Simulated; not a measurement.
# S4Sr2Sn, r2SCAN: a self-consistent calculation at fixed positions

Program: an electronic-structure code (development build), plane waves with its own PAW datasets. The cell is disordered. It was generated, and needn't be a real material.

## Input

Lengths are in Å, energies in eV and positions fractional. Keys for the starting density, mixing and convergence are left out.

```yaml
crystal:
  lattice:
    - [5.38194, -0.627035, -0.376176]
    - [-0.426691, 5.008765, -0.387409]
    - [-0.558031, 0.704357, 5.553069]
  atoms:
    - { symbol: S, position: [0.717552, 0.77107, 0.323187] }
    - { symbol: S, position: [0.411543, 0.468743, 0.047173] }
    - { symbol: Sr, position: [0.421662, 0.983096, 0.807392] }
    - { symbol: Sr, position: [0.95727, 0.381031, 0.635847] }
    - { symbol: S, position: [0.036395, 0.644008, 0.09667] }
    - { symbol: S, position: [0.430221, 0.422524, 0.460875] }
    - { symbol: Sn, position: [0.032651, 0.139471, 0.159583] }
kpoints:
  mp_grid: { grid: [4, 4, 3], shift: [0.0, 0.5, 0.0] }
magnetization:
  spin_polarized: false
scf:
  occupations: { method: fermi_dirac }
  lower_state_search: "off"
hamiltonian:
  pseudopotentials: { kind: paw }
  xc: r2scan
basis:
  ecutwfc: 500
```

## Result

- Free energy: -16773.5374 eV per cell, -2396.2196 eV per atom (its zero depends on the PAW datasets)
- Energy extrapolated to zero smearing: -16773.4865 eV per cell
- Valence electrons: 58
- k-points at the start of the run: 24
- Spin: not polarised

Electrons near each atom are the smooth valence density's integral over a sphere (radii in Å: S 1.32, Sr 1.40, Sn 1.40). The spheres may overlap, only waves up to 11 Å⁻¹ are summed, and the values aren't ionic charges.

| Atom | Electrons |
|---|---|
| S 1 | 5.47 |
| S 2 | 5.57 |
| Sr 3 | 8.11 |
| Sr 4 | 8.19 |
| S 5 | 5.47 |
| S 6 | 5.54 |
| Sn 7 | 12.49 |

Long-wave Fourier components of the smooth valence density, as the integral over the cell of the density times exp(-iG·r), in electrons:

| h k l | d, Å | Re | Im |
|---|---|---|---|
| 0 0 1 | 5.531 | 5.69 | -6.46 |
| 1 0 0 | 5.248 | 7.23 | -4.73 |
| 0 1 0 | 4.946 | -1.59 | -7.76 |
| 1 0 -1 | 4.187 | 1.47 | 2.65 |
| 1 -1 0 | 3.989 | 4.73 | 6.78 |
| 0 1 1 | 3.729 | 6.23 | -0.08 |
| 0 1 -1 | 3.646 | 5.47 | 1.11 |
| 1 0 1 | 3.514 | 4.28 | -13.1 |
| 1 -1 -1 | 3.494 | -3.40 | 17.0 |
| 1 1 0 | 3.305 | -3.12 | -7.81 |
| 1 -1 1 | 3.027 | 5.97 | -14.8 |
| 1 1 -1 | 2.963 | 1.50 | 5.85 |
| 0 0 2 | 2.765 | -3.27 | -8.46 |
| 1 1 1 | 2.726 | 3.77 | -6.79 |

This state isn't known to be the ground state.
